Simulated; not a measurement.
# Sm2Fe4, PBE: a self-consistent calculation at fixed positions

Program: an electronic-structure code (development build), plane waves with its own PAW datasets. The cell is strained, with displaced atoms. It was generated, and needn't be a real material.

## Input

Lengths are in Å, energies in eV and positions fractional. Keys for the starting density, mixing and convergence are left out.

```yaml
crystal:
  lattice:
    - [-0.003848, 3.958868, 3.961185]
    - [3.946731, -0.004937, 3.962274]
    - [3.939005, 3.952231, 0.002789]
  atoms:
    - { symbol: Sm, position: [0.022976, 0.9901, 0.004579] }
    - { symbol: Sm, position: [0.239683, 0.258174, 0.254491] }
    - { symbol: Fe, position: [0.6202, 0.626578, 0.627372] }
    - { symbol: Fe, position: [0.103688, 0.625509, 0.634916] }
    - { symbol: Fe, position: [0.636912, 0.610923, 0.124029] }
    - { symbol: Fe, position: [0.638054, 0.131837, 0.614445] }
kpoints:
  mp_grid: { grid: [4, 4, 4], shift: [0.0, 0.5, 0.0] }
magnetization:
  spin_polarized: false
scf:
  occupations: { method: fermi_dirac }
  lower_state_search: "off"
hamiltonian:
  pseudopotentials: { kind: paw }
  xc: pbe
basis:
  ecutwfc: 420
```

## Result

- Free energy: -34398.5797 eV per cell, -5733.0966 eV per atom (its zero depends on the PAW datasets)
- Energy extrapolated to zero smearing: -34397.6737 eV per cell
- Valence electrons: 96
- k-points at the start of the run: 32
- Spin: not polarised

Electrons near each atom are the smooth valence density's integral over a sphere (radii in Å: Sm 1.40, Fe 1.40). The spheres may overlap, only waves up to 11 Å⁻¹ are summed, and the values aren't ionic charges.

| Atom | Electrons |
|---|---|
| Sm 1 | 13.68 |
| Sm 2 | 13.68 |
| Fe 3 | 15.28 |
| Fe 4 | 15.30 |
| Fe 5 | 15.29 |
| Fe 6 | 15.28 |

Long-wave Fourier components of the smooth valence density, as its integral over the cell times exp(-iG·r), in electrons:

| h k l | d, Å | Re | Im |
|---|---|---|---|
| 0 1 0 | 4.571 | -9.31 | 7.13 |
| 1 0 0 | 4.570 | -4.40 | 8.42 |
| 1 1 1 | 4.564 | -7.17 | -9.07 |
| 0 0 1 | 4.559 | -7.69 | 7.34 |
| 1 1 0 | 3.960 | 0.34 | -1.25 |
| 1 0 1 | 3.958 | -0.20 | -2.34 |
| 0 1 1 | 3.945 | -2.70 | 1.20 |
| 2 1 1 | 2.800 | 15.9 | -6.38 |
| 0 1 -1 | 2.799 | 16.1 | 1.55 |
| 1 -1 0 | 2.798 | 15.7 | -3.15 |
| 1 2 1 | 2.796 | 15.9 | 2.14 |
| 1 0 -1 | 2.793 | 16.0 | -2.57 |
| 1 1 2 | 2.790 | 15.9 | -1.49 |
| 1 2 0 | 2.388 | 22.0 | 19.0 |

This state isn't known to be the ground state.
